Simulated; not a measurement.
# Si2Se2Ru2Al4C4K2, PBE: a self-consistent calculation at fixed positions

Program: an electronic-structure code (development build), plane waves with its own PAW datasets. The cell is a stack of two films. It was generated, and needn't be a real material.

## Input

Lengths are in Å, energies in eV and positions fractional. Keys for the starting density, mixing and convergence are left out.

```yaml
crystal:
  lattice:
    - [3.556848, -0.011498, 0.078935]
    - [0.022856, -7.221082, 0.011256]
    - [0.236101, -0.016937, 10.567552]
  atoms:
    - { symbol: Si, position: [0.799905, 0.031957, 0.255336] }
    - { symbol: Si, position: [0.312777, 0.017111, 0.092759] }
    - { symbol: Se, position: [0.811449, 0.651524, 0.08568] }
    - { symbol: Se, position: [0.307351, 0.41093, 0.255961] }
    - { symbol: Ru, position: [0.817003, 0.306162, 0.087588] }
    - { symbol: Ru, position: [0.321484, 0.757206, 0.258426] }
    - { symbol: Al, position: [0.916855, 0.366521, 0.526908] }
    - { symbol: Al, position: [0.42126, 0.357801, 0.808531] }
    - { symbol: Al, position: [0.420111, 0.609233, 0.437984] }
    - { symbol: Al, position: [0.937418, 0.615781, 0.71593] }
    - { symbol: C, position: [0.934375, 0.723208, 0.531543] }
    - { symbol: C, position: [0.429786, 0.725718, 0.813572] }
    - { symbol: C, position: [0.421544, 0.261755, 0.440229] }
    - { symbol: C, position: [0.931595, 0.246305, 0.713548] }
    - { symbol: K, position: [0.445668, 0.996483, 0.621076] }
    - { symbol: K, position: [0.936404, 0.983867, 0.904268] }
kpoints:
  mp_grid: { grid: [5, 3, 2], shift: [0.5, 0.0, 0.5] }
magnetization:
  spin_polarized: false
scf:
  occupations: { method: fermi_dirac }
  lower_state_search: "off"
hamiltonian:
  pseudopotentials: { kind: paw }
  xc: pbe
basis:
  ecutwfc: 420
```

## Result

- Free energy: -30183.7193 eV per cell, -1886.4825 eV per atom (its zero depends on the PAW datasets)
- Energy extrapolated to zero smearing: -30183.5649 eV per cell
- Valence electrons: 118
- k-points at the start of the run: 15
- Spin: not polarised

Electrons near each atom are the smooth valence density's integral over a sphere (radii in Å: Si 1.40, Se 1.40, Ru 1.40, Al 1.40, C 1.06, K 1.40). The spheres may overlap, only waves up to 11 Å⁻¹ are summed, and the values aren't ionic charges.

| Atom | Electrons |
|---|---|
| Si 1 | 3.20 |
| Si 2 | 3.42 |
| Se 3 | 14.96 |
| Se 4 | 15.14 |
| Ru 5 | 15.02 |
| Ru 6 | 15.29 |
| Al 7 | 2.40 |
| Al 8 | 2.01 |
| Al 9 | 2.68 |
| Al 10 | 2.31 |
| C 11 | 3.52 |
| C 12 | 3.38 |
| C 13 | 3.48 |
| C 14 | 3.55 |
| K 15 | 7.98 |
| K 16 | 8.12 |

Long-wave Fourier components of the smooth valence density, as its integral over the cell times exp(-iG·r), in electrons:

| h k l | d, Å | Re | Im |
|---|---|---|---|
| 0 0 1 | 10.560 | 17.2 | -30.3 |
| 0 1 0 | 7.221 | -11.0 | 4.60 |
| 0 1 1 | 5.969 | -1.32 | 20.7 |
| 0 1 -1 | 5.952 | -7.93 | -20.4 |
| 0 0 2 | 5.280 | -12.9 | -21.4 |
| 0 1 2 | 4.268 | 3.16 | 2.39 |
| 0 1 -2 | 4.256 | 8.68 | -10.5 |
| 0 2 0 | 3.611 | -14.8 | 6.53 |
| 1 0 0 | 3.554 | -0.04 | 0.14 |
| 0 0 3 | 3.520 | -1.68 | 4.14 |
| 0 2 1 | 3.419 | 4.93 | 9.15 |
| 1 0 1 | 3.415 | 3.28 | 25.2 |
| 0 2 -1 | 3.413 | -12.5 | -14.9 |
| 1 0 -1 | 3.324 | 23.2 | 14.2 |

This state isn't known to be the ground state.
